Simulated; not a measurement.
# Tl6As2S6, r2SCAN: a self-consistent calculation at fixed positions

Program: an electronic-structure code (development build), plane waves with its own PAW datasets. The cell is a slab in vacuum. It was generated, and needn't be a real material.

## Input

Lengths are in Å, energies in eV and positions fractional. Keys for the starting density, mixing and convergence are left out.

```yaml
crystal:
  lattice:
    - [6.699258, 0.0, 0.0]
    - [2.43412, -5.503638, 0.0]
    - [0.0, 0.0, 23.83748336]
  atoms:
    - { symbol: Tl, position: [0.554195, 0.421948, 0.47823279] }
    - { symbol: Tl, position: [0.104032, 0.905049, 0.66921965] }
    - { symbol: Tl, position: [0.559438, 0.435748, 0.33078035] }
    - { symbol: Tl, position: [0.100047, 0.90654, 0.5217993] }
    - { symbol: Tl, position: [0.764671, 0.851462, 0.40339328] }
    - { symbol: Tl, position: [0.295544, 0.33124, 0.59010255] }
    - { symbol: As, position: [0.216109, 0.220963, 0.39996515] }
    - { symbol: As, position: [0.748037, 0.742093, 0.59697574] }
    - { symbol: S, position: [0.01405, 0.42012, 0.47100929] }
    - { symbol: S, position: [0.550738, 0.920272, 0.66432792] }
    - { symbol: S, position: [0.000205, 0.441022, 0.33399634] }
    - { symbol: S, position: [0.527326, 0.911213, 0.52425764] }
    - { symbol: S, position: [0.181208, 0.885334, 0.40082441] }
    - { symbol: S, position: [0.751792, 0.339232, 0.59371697] }
kpoints:
  mp_grid: { grid: [3, 3, 1], shift: [0.0, 0.5, 0.0] }
magnetization:
  spin_polarized: false
scf:
  occupations: { method: fermi_dirac }
hamiltonian:
  pseudopotentials: { kind: paw }
  xc: r2scan
basis:
  ecutwfc: 500
```

## Result

- Free energy: -83918.7557 eV per cell, -5994.1968 eV per atom (its zero depends on the PAW datasets)
- Energy extrapolated to zero smearing: -83918.7545 eV per cell
- Valence electrons: 144
- k-points at the start of the run: 5
- Spin: not polarised

Electrons near each atom are the smooth valence density's integral over a sphere (radii in Å: Tl 1.40, As 1.40, S 1.32). The spheres may overlap, only waves up to 11 Å⁻¹ are summed, and the values aren't ionic charges.

| Atom | Electrons |
|---|---|
| Tl 1 | 11.19 |
| Tl 2 | 11.13 |
| Tl 3 | 11.14 |
| Tl 4 | 11.22 |
| Tl 5 | 11.22 |
| Tl 6 | 11.21 |
| As 7 | 14.49 |
| As 8 | 14.31 |
| S 9 | 5.37 |
| S 10 | 5.45 |
| S 11 | 5.37 |
| S 12 | 5.37 |
| S 13 | 5.43 |
| S 14 | 5.22 |

Long-wave Fourier components of the smooth valence density, as its integral over the cell times exp(-iG·r), in electrons:

| h k l | d, Å | Re | Im |
|---|---|---|---|
| 0 0 1 | 23.837 | -111 | -1.06 |
| 0 0 2 | 11.919 | 39.1 | 0.96 |
| 0 0 3 | 7.946 | 18.2 | 0.41 |
| 1 0 0 | 6.127 | 0.17 | -2.22 |
| 0 0 4 | 5.959 | -32.0 | -2.21 |
| 1 0 1 | 5.934 | -0.28 | 5.30 |
| 1 0 -1 | 5.934 | 0.07 | -1.65 |
| 0 1 0 | 5.504 | 1.91 | 1.94 |
| 1 0 2 | 5.449 | 4.19 | -2.00 |
| 1 0 -2 | 5.449 | -4.82 | -0.39 |
| 0 1 1 | 5.363 | -17.2 | 14.5 |
| 0 1 -1 | 5.363 | 13.8 | -16.3 |
| 1 1 0 | 5.295 | -8.03 | -1.16 |
| 1 1 1 | 5.169 | 6.58 | 0.09 |

This state isn't known to be the ground state.
